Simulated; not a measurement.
# RhLu, a composed functional: a self-consistent calculation at fixed positions

Program: an electronic-structure code (development build), plane waves with its own PAW datasets. The cell matches entry 1523660 of the Crystallography Open Database, at 1.022 times its volume per atom.

## Input

Lengths are in Å, energies in eV and positions fractional. Keys for the starting density, mixing and convergence are left out.

```yaml
crystal:
  lattice:
    - [3.358045, 0.0, 0.0]
    - [0.0, 3.358045, 0.0]
    - [0.0, 0.0, 3.358045]
  atoms:
    - { symbol: Rh, position: [0.5, 0.5, 0.5] }
    - { symbol: Lu, position: [0.0, 0.0, 0.0] }
kpoints:
  mp_grid: { grid: [3, 3, 3], shift: [0, 0, 0] }
magnetization:
  spin_polarized: false
scf:
  occupations: { method: fermi_dirac }
hamiltonian:
  pseudopotentials: { kind: paw }
  xc:
    exchange: pbe
    correlation: pbe
    exx: { coeff: 0.406, omega: 0.198 }
basis:
  ecutwfc: 420
```

## Result

The hybrid ran on the mesh above. Its free energy and density were then corrected to a 5×5×5 mesh, by adding the change that a PBE run showed between the two meshes.

- Free energy: -21140.8030 eV per cell, -10570.4015 eV per atom (its zero depends on the PAW datasets)
- Valence electrons: 42
- k-points at the start of the run: 4
- Spin: not polarised

Electrons near each atom are the smooth valence density's integral over a sphere (radii in Å: Rh 1.40, Lu 1.40). The spheres may overlap, only waves up to 11 Å⁻¹ are summed, and the values aren't ionic charges.

| Atom | Electrons |
|---|---|
| Rh 1 | 16.37 |
| Lu 2 | 22.94 |

Long-wave Fourier components of the smooth valence density, as its integral over the cell times exp(-iG·r), in electrons:

| h k l | d, Å | Re | Im |
|---|---|---|---|
| 0 0 1 | 3.358 | 6.48 | 0.00 |
| 0 1 0 | 3.358 | 6.48 | 0.00 |
| 1 0 0 | 3.358 | 6.48 | 0.00 |
| 0 1 1 | 2.374 | 23.1 | 0.00 |
| 0 1 -1 | 2.374 | 23.1 | 0.00 |
| 1 0 1 | 2.374 | 23.1 | 0.00 |
| 1 0 -1 | 2.374 | 23.1 | 0.00 |
| 1 1 0 | 2.374 | 23.1 | 0.00 |
| 1 -1 0 | 2.374 | 23.1 | 0.00 |
| 1 1 1 | 1.939 | 5.94 | 0.00 |
| 1 1 -1 | 1.939 | 5.94 | 0.00 |
| 1 -1 1 | 1.939 | 5.94 | 0.00 |
| 1 -1 -1 | 1.939 | 5.94 | 0.00 |
| 0 0 2 | 1.679 | 15.1 | 0.00 |

This state isn't known to be the ground state.
